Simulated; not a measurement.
# Rb2O6N2, a composed functional: a self-consistent calculation at fixed positions

Program: an electronic-structure code (development build), plane waves with its own PAW datasets. The cell is a known structure type with other elements put in, at an estimated volume, with no exact symmetry. It was generated, and needn't be a real material.

## Input

Lengths are in Å, energies in eV and positions fractional. Keys for the starting density, mixing and convergence are left out.

```yaml
crystal:
  lattice:
    - [5.66070768, 0.02125844, 0.0026032]
    - [0.01943478, 5.34309112, 0.00432143]
    - [0.0022038, 0.00400211, 4.81034271]
  atoms:
    - { symbol: Rb, position: [0.995984, 0.499578, 0.599315] }
    - { symbol: Rb, position: [0.503738, 0.000511, 0.399014] }
    - { symbol: O, position: [0.000132, 0.996254, 0.262153] }
    - { symbol: O, position: [0.497072, 0.506569, 0.738236] }
    - { symbol: O, position: [0.189893, 0.995057, 0.870368] }
    - { symbol: O, position: [0.808145, 0.00365, 0.875815] }
    - { symbol: O, position: [0.688021, 0.496291, 0.125123] }
    - { symbol: O, position: [0.318425, 0.496536, 0.132078] }
    - { symbol: "N", position: [0.998758, 0.011559, 0.99459] }
    - { symbol: "N", position: [0.498052, 0.499298, 0.994872] }
kpoints:
  mp_grid: { grid: [3, 4, 4], shift: [0.0, 0.5, 0.0] }
magnetization:
  spin_polarized: false
scf:
  occupations: { method: fermi_dirac, width: 0.0575 }
  lower_state_search: "off"
hamiltonian:
  pseudopotentials: { kind: paw }
  xc:
    exchange: { pbe: { weight: 1.0, kappa: 0.747, mu: 0.2372 } }
    correlation: { pbe: { weight: 1.0, beta: 0.0682 } }
basis:
  ecutwfc: 420
```

## Result

- Free energy: -10726.2194 eV per cell, -1072.6219 eV per atom (its zero depends on the PAW datasets)
- Energy extrapolated to zero smearing: -10726.2194 eV per cell
- Valence electrons: 64
- k-points at the start of the run: 24
- Spin: not polarised

Electrons near each atom are the smooth valence density's integral over a sphere (radii in Å: Rb 1.40, O 0.95, N 1.02). The spheres may overlap, only waves up to 11 Å⁻¹ are summed, and the values aren't ionic charges.

| Atom | Electrons |
|---|---|
| Rb 1 | 7.47 |
| Rb 2 | 7.47 |
| O 3 | 5.92 |
| O 4 | 6.03 |
| O 5 | 6.01 |
| O 6 | 6.05 |
| O 7 | 6.02 |
| O 8 | 6.09 |
| N 9 | 6.80 |
| N 10 | 7.01 |

Long-wave Fourier components of the smooth valence density, as the integral over the cell of the density times exp(-iG·r), in electrons:

| h k l | d, Å | Re | Im |
|---|---|---|---|
| 1 0 0 | 5.661 | -0.38 | 0.33 |
| 0 1 0 | 5.343 | -0.02 | -0.20 |
| 0 0 1 | 4.810 | 11.6 | 0.07 |
| 1 1 0 | 3.900 | 14.1 | -0.14 |
| 1 -1 0 | 3.871 | 13.5 | 0.29 |
| 1 0 1 | 3.667 | -0.13 | 1.81 |
| 1 0 -1 | 3.664 | -0.35 | -1.56 |
| 0 1 1 | 3.578 | -0.21 | -2.11 |
| 0 1 -1 | 3.572 | 0.33 | 1.34 |
| 1 1 1 | 3.032 | 17.3 | -0.01 |
| 1 1 -1 | 3.027 | 16.2 | -0.26 |
| 1 -1 -1 | 3.017 | 16.5 | 0.32 |
| 1 -1 1 | 3.015 | 16.2 | -0.08 |
| 2 0 0 | 2.830 | 9.30 | 0.42 |

This state isn't known to be the ground state.
